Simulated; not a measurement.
# Cd2F4, r2SCAN with spin-orbit coupling: a self-consistent calculation at fixed positions

Program: an electronic-structure code (development build), plane waves with its own PAW datasets. The cell is strained, with displaced atoms. It was generated, and needn't be a real material.

## Input

Lengths are in Å, energies in eV and positions fractional. Keys for the starting density, mixing and convergence are left out.

```yaml
crystal:
  lattice:
    - [-2.692453, -0.06074, 2.741539]
    - [2.580014, -0.141817, 2.6291]
    - [-0.081077, 5.4534, -0.202557]
  atoms:
    - { symbol: Cd, position: [0.011561, 0.987175, 0.988027] }
    - { symbol: Cd, position: [0.487569, 0.487898, 0.505414] }
    - { symbol: F, position: [0.005157, 0.514357, 0.237616] }
    - { symbol: F, position: [0.48593, 0.985775, 0.741175] }
    - { symbol: F, position: [0.013587, 0.521355, 0.746724] }
    - { symbol: F, position: [0.481448, 0.008352, 0.257989] }
kpoints:
  mp_grid: { grid: [5, 5, 4], shift: [0.5, 0.5, 0.5] }
magnetization:
  noncollinear: true
  spin_orbit: true
scf:
  occupations: { method: gaussian, width: 0.1667 }
hamiltonian:
  pseudopotentials: { kind: paw_fr }
  xc: r2scan
basis:
  ecutwfc: 500
```

## Result

- Free energy: -19762.0624 eV per cell, -3293.6771 eV per atom (its zero depends on the PAW datasets)
- Energy extrapolated to zero smearing: -19762.0624 eV per cell
- Valence electrons: 68
- k-points at the start of the run: 50
- Spin: spinor wavefunctions, with every site's spin moment under 0.01 μB

Electrons near each atom are the smooth valence density's integral over a sphere (radii in Å: Cd 1.40, F 0.96). The spheres may overlap, only waves up to 11 Å⁻¹ are summed, and the values aren't ionic charges.

| Atom | Electrons |
|---|---|
| Cd 1 | 18.60 |
| Cd 2 | 18.61 |
| F 3 | 6.73 |
| F 4 | 6.76 |
| F 5 | 6.77 |
| F 6 | 6.74 |

Long-wave Fourier components of the smooth valence density, as its integral over the cell times exp(-iG·r), in electrons:

| h k l | d, Å | Re | Im |
|---|---|---|---|
| 0 0 1 | 5.440 | -0.36 | 1.86 |
| 1 0 0 | 3.841 | 0.05 | -4.28 |
| 0 1 0 | 3.675 | 0.04 | 1.64 |
| 1 0 -1 | 3.183 | 28.5 | -0.42 |
| 0 1 -1 | 3.157 | 27.8 | 1.60 |
| 1 0 1 | 3.093 | 28.5 | 0.68 |
| 0 1 1 | 2.945 | 24.6 | 2.62 |
| 0 0 2 | 2.720 | 4.22 | -0.05 |
| 1 1 0 | 2.678 | 4.29 | 2.52 |
| 1 -1 0 | 2.634 | 4.06 | -3.25 |
| 1 1 -1 | 2.478 | 0.33 | -3.02 |
| 1 -1 1 | 2.401 | -0.65 | -0.56 |
| 1 -1 -1 | 2.341 | 0.77 | -2.80 |
| 1 1 1 | 2.333 | 0.34 | -0.20 |

This state isn't known to be the ground state.
